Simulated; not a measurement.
# Rh3Ba, PBE: a self-consistent calculation at fixed positions

Program: an electronic-structure code (development build), plane waves with its own PAW datasets. The cell is a known structure type with other elements put in, then strained and with its atoms displaced. It was generated, and needn't be a real material.

## Input

Lengths are in Å, energies in eV and positions fractional. Keys for the starting density, mixing and convergence are left out.

```yaml
crystal:
  lattice:
    - [4.278531, -0.055738, -0.023359]
    - [-0.055738, 4.459486, 0.007493]
    - [-0.023359, 0.007493, 4.371437]
  atoms:
    - { symbol: Rh, position: [0.036941, 0.445968, 0.490336] }
    - { symbol: Rh, position: [0.527473, 0.974371, 0.553348] }
    - { symbol: Rh, position: [0.564832, 0.51908, 0.019162] }
    - { symbol: Ba, position: [0.013054, 0.984544, 0.012378] }
kpoints:
  mp_grid: { grid: [4, 4, 4], shift: [0.0, 0.5, 0.0] }
magnetization:
  spin_polarized: false
scf:
  occupations: { method: fermi_dirac }
  lower_state_search: "off"
hamiltonian:
  pseudopotentials: { kind: paw }
  xc: pbe
basis:
  ecutwfc: 420
```

## Result

- Free energy: -25156.0290 eV per cell, -6289.0073 eV per atom (its zero depends on the PAW datasets)
- Energy extrapolated to zero smearing: -25155.9153 eV per cell
- Valence electrons: 61
- k-points at the start of the run: 32
- Spin: not polarised

Electrons near each atom are the smooth valence density's integral over a sphere (radii in Å: Rh 1.40, Ba 1.40). The spheres may overlap, only waves up to 11 Å⁻¹ are summed, and the values aren't ionic charges.

| Atom | Electrons |
|---|---|
| Rh 1 | 15.94 |
| Rh 2 | 15.98 |
| Rh 3 | 15.98 |
| Ba 4 | 7.61 |

Long-wave Fourier components of the smooth valence density, as its integral over the cell times exp(-iG·r), in electrons:

| h k l | d, Å | Re | Im |
|---|---|---|---|
| 0 1 0 | 4.458 | -7.03 | -0.14 |
| 0 0 1 | 4.371 | -7.04 | 1.55 |
| 1 0 0 | 4.277 | -6.78 | 4.07 |
| 1 -1 0 | 3.127 | -5.50 | 5.82 |
| 0 1 1 | 3.126 | -7.75 | 8.97 |
| 0 1 -1 | 3.116 | -6.52 | -1.58 |
| 1 0 -1 | 3.074 | -6.54 | 8.01 |
| 1 1 0 | 3.048 | -8.72 | -6.47 |
| 1 0 1 | 3.041 | -7.08 | 1.46 |
| 1 -1 -1 | 2.555 | 28.0 | -7.17 |
| 1 -1 1 | 2.531 | 25.6 | -14.3 |
| 1 1 -1 | 2.507 | 28.0 | -0.08 |
| 1 1 1 | 2.494 | 26.5 | -7.08 |
| 0 2 0 | 2.229 | 22.6 | 5.82 |

This state isn't known to be the ground state.
